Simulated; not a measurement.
# HgCl2, r2SCAN: a self-consistent calculation at fixed positions

Program: an electronic-structure code (development build), plane waves with its own PAW datasets. The cell is a known structure type with other elements put in, at an estimated volume, with no exact symmetry. It was generated, and needn't be a real material.

## Input

Lengths are in Å, energies in eV and positions fractional. Keys for the starting density, mixing and convergence are left out.

```yaml
crystal:
  lattice:
    - [3.84402816, -0.09865991, 0.07045038]
    - [-2.00745562, 3.44587693, -0.08849693]
    - [0.16916626, -2.36233171, 6.36364532]
  atoms:
    - { symbol: Hg, position: [0.931352, 0.962026, 0.009412] }
    - { symbol: Cl, position: [0.199515, 0.435891, 0.690405] }
    - { symbol: Cl, position: [0.660761, 0.473588, 0.274339] }
kpoints:
  mp_grid: { grid: [6, 6, 3], shift: [0.0, 0.5, 0.5] }
magnetization:
  spin_polarized: false
scf:
  occupations: { method: gaussian, width: 0.0454 }
  lower_state_search: "off"
hamiltonian:
  pseudopotentials: { kind: paw }
  xc: r2scan
basis:
  ecutwfc: 500
```

## Result

- Free energy: -15996.4419 eV per cell, -5332.1473 eV per atom (its zero depends on the PAW datasets)
- Energy extrapolated to zero smearing: -15996.4419 eV per cell
- Valence electrons: 34
- k-points at the start of the run: 54
- Spin: not polarised

Electrons near each atom are the smooth valence density's integral over a sphere (radii in Å: Hg 1.40, Cl 1.28). The spheres may overlap, only waves up to 11 Å⁻¹ are summed, and the values aren't ionic charges.

| Atom | Electrons |
|---|---|
| Hg 1 | 18.25 |
| Cl 2 | 6.06 |
| Cl 3 | 6.09 |

Long-wave Fourier components of the smooth valence density, as the integral over the cell of the density times exp(-iG·r), in electrons:

| h k l | d, Å | Re | Im |
|---|---|---|---|
| 0 0 1 | 6.323 | 14.4 | -1.32 |
| 0 1 -1 | 3.357 | 14.1 | 4.17 |
| 1 -1 0 | 3.334 | 15.1 | 2.88 |
| 1 -1 1 | 3.261 | 5.69 | -0.27 |
| 1 0 0 | 3.232 | 11.1 | 5.10 |
| 0 1 0 | 3.164 | 5.53 | 0.99 |
| 0 0 2 | 3.161 | 6.51 | -3.01 |
| 1 0 -1 | 3.078 | 4.91 | 3.86 |
| 0 1 -2 | 2.799 | 16.7 | 4.48 |
| 1 -1 -1 | 2.712 | 16.3 | 3.09 |
| 1 0 1 | 2.712 | 15.7 | 7.23 |
| 1 -1 2 | 2.598 | 12.3 | 1.34 |
| 0 1 1 | 2.492 | 12.0 | 2.55 |
| 1 0 -2 | 2.459 | 11.6 | 6.02 |

This state isn't known to be the ground state.
